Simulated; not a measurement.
# Pb2Ti2O6, r2SCAN: a self-consistent calculation at fixed positions

Program: an electronic-structure code (development build), plane waves with its own PAW datasets. The cell matches entry 1011028 of the Crystallography Open Database, at 1.010 times its volume per atom.

## Input

Lengths are in Å, energies in eV and positions fractional. Keys for the starting density, mixing and convergence are left out.

```yaml
crystal:
  lattice:
    - [8.02545488, 0.0, 0.0]
    - [0.0, 4.22439881, 0.0]
    - [0.0, 0.0, 3.88732971]
  atoms:
    - { symbol: Pb, position: [0.0, 0.0, 0.0] }
    - { symbol: Pb, position: [0.5, 0.0, 0.0] }
    - { symbol: Ti, position: [0.25, 0.5, 0.5] }
    - { symbol: Ti, position: [0.75, 0.5, 0.5] }
    - { symbol: O, position: [0.25, 0.5, 0.0] }
    - { symbol: O, position: [0.75, 0.5, 0.0] }
    - { symbol: O, position: [0.25, 0.0, 0.5] }
    - { symbol: O, position: [0.75, 0.0, 0.5] }
    - { symbol: O, position: [0.0, 0.5, 0.5] }
    - { symbol: O, position: [0.5, 0.5, 0.5] }
kpoints:
  mp_grid: { grid: [3, 4, 5], shift: [0.5, 0.0, 0.5] }
magnetization:
  spin_polarized: true
scf:
  occupations: { method: fermi_dirac }
hamiltonian:
  pseudopotentials: { kind: paw }
  xc: r2scan
basis:
  ecutwfc: 500
```

## Result

- Free energy: -32270.9245 eV per cell, -3227.0924 eV per atom (its zero depends on the PAW datasets)
- Energy extrapolated to zero smearing: -32270.9245 eV per cell
- Valence electrons: 88
- k-points at the start of the run: 18
- Spin: collinear, with every site's spin moment under 0.01 μB

Electrons near each atom are the smooth valence density's integral over a sphere (radii in Å: Pb 1.40, Ti 1.40, O 0.95). The spheres may overlap, only waves up to 11 Å⁻¹ are summed, and the values aren't ionic charges.

| Atom | Electrons |
|---|---|
| Pb 1 | 11.72 |
| Pb 2 | 11.72 |
| Ti 3 | 11.50 |
| Ti 4 | 11.50 |
| O 5 | 5.73 |
| O 6 | 5.73 |
| O 7 | 5.64 |
| O 8 | 5.64 |
| O 9 | 5.69 |
| O 10 | 5.69 |

Long-wave Fourier components of the smooth valence density, as the integral over the cell of the density times exp(-iG·r), in electrons:

| h k l | d, Å | Re | Im |
|---|---|---|---|
| 0 1 0 | 4.224 | -8.71 | 0.00 |
| 2 0 0 | 4.013 | -8.69 | 0.00 |
| 0 0 1 | 3.887 | -8.67 | 0.00 |
| 2 1 0 | 2.909 | 19.4 | 0.00 |
| 2 -1 0 | 2.909 | 19.4 | 0.00 |
| 0 1 1 | 2.861 | 19.0 | 0.00 |
| 0 1 -1 | 2.861 | 19.0 | 0.00 |
| 2 0 1 | 2.792 | 18.5 | 0.00 |
| 2 0 -1 | 2.792 | 18.5 | 0.00 |
| 2 1 1 | 2.329 | 21.7 | 0.00 |
| 2 1 -1 | 2.329 | 21.7 | 0.00 |
| 2 -1 1 | 2.329 | 21.7 | 0.00 |
| 2 -1 -1 | 2.329 | 21.7 | 0.00 |
| 0 2 0 | 2.112 | 39.4 | 0.00 |

This state isn't known to be the ground state.
